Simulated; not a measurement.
# La2Ga2Sb4, r2SCAN with spin-orbit coupling: a self-consistent calculation at fixed positions

Program: an electronic-structure code (development build), plane waves with its own PAW datasets. The cell is a known structure type with other elements put in, at an estimated volume. It was generated, and needn't be a real material.

## Input

Lengths are in Å, energies in eV and positions fractional. Keys for the starting density, mixing and convergence are left out.

```yaml
crystal:
  lattice:
    - [4.366658, 0.0, 0.0]
    - [2.183329, -11.195092, 0.0]
    - [0.0, 0.0, -4.39017]
  atoms:
    - { symbol: La, position: [0.13863, 0.72274, 0.75] }
    - { symbol: La, position: [0.86137, 0.27726, 0.25] }
    - { symbol: Ga, position: [0.1538, 0.0, 0.0] }
    - { symbol: Ga, position: [0.8462, 0.0, 0.5] }
    - { symbol: Sb, position: [0.40698, 0.18604, 0.75] }
    - { symbol: Sb, position: [0.59302, 0.81396, 0.25] }
    - { symbol: Sb, position: [0.75016, 0.49968, 0.75] }
    - { symbol: Sb, position: [0.24984, 0.50032, 0.25] }
kpoints:
  mp_grid: { grid: [4, 2, 4], shift: [0.5, 0.5, 0.5] }
magnetization:
  noncollinear: true
  spin_orbit: true
scf:
  occupations: { method: fermi_dirac }
hamiltonian:
  pseudopotentials: { kind: paw_fr }
  xc: r2scan
basis:
  ecutwfc: 500
```

## Result

- Free energy: -46036.6441 eV per cell, -5754.5805 eV per atom (its zero depends on the PAW datasets)
- Energy extrapolated to zero smearing: -46036.6006 eV per cell
- Valence electrons: 108
- k-points at the start of the run: 8
- Spin: spinor wavefunctions, with every site's spin moment under 0.01 μB

Electrons near each atom are the smooth valence density's integral over a sphere (radii in Å: La 1.40, Ga 1.40, Sb 1.40). The spheres may overlap, only waves up to 11 Å⁻¹ are summed, and the values aren't ionic charges.

| Atom | Electrons |
|---|---|
| La 1 | 8.21 |
| La 2 | 8.21 |
| Ga 3 | 12.00 |
| Ga 4 | 12.00 |
| Sb 5 | 13.25 |
| Sb 6 | 13.25 |
| Sb 7 | 13.16 |
| Sb 8 | 13.16 |

Long-wave Fourier components of the smooth valence density, as the integral over the cell of the density times exp(-iG·r), in electrons:

| h k l | d, Å | Re | Im |
|---|---|---|---|
| 0 1 0 | 11.195 | 4.32 | 0.00 |
| 0 2 0 | 5.598 | 15.7 | 0.00 |
| 1 0 0 | 4.286 | 1.41 | 0.00 |
| 1 1 0 | 4.286 | 1.41 | 0.00 |
| 0 1 1 | 4.087 | 8.45 | 0.00 |
| 0 1 -1 | 4.087 | -8.45 | 0.00 |
| 1 2 0 | 3.769 | 5.85 | 0.00 |
| 1 -1 0 | 3.769 | 5.85 | 0.00 |
| 0 3 0 | 3.732 | -14.7 | 0.00 |
| 0 2 1 | 3.454 | 17.5 | 0.00 |
| 0 2 -1 | 3.454 | -17.5 | 0.00 |
| 1 3 0 | 3.126 | 25.8 | 0.00 |
| 1 -2 0 | 3.126 | 25.8 | 0.00 |
| 1 0 1 | 3.067 | -1.89 | -15.0 |

This state isn't known to be the ground state.
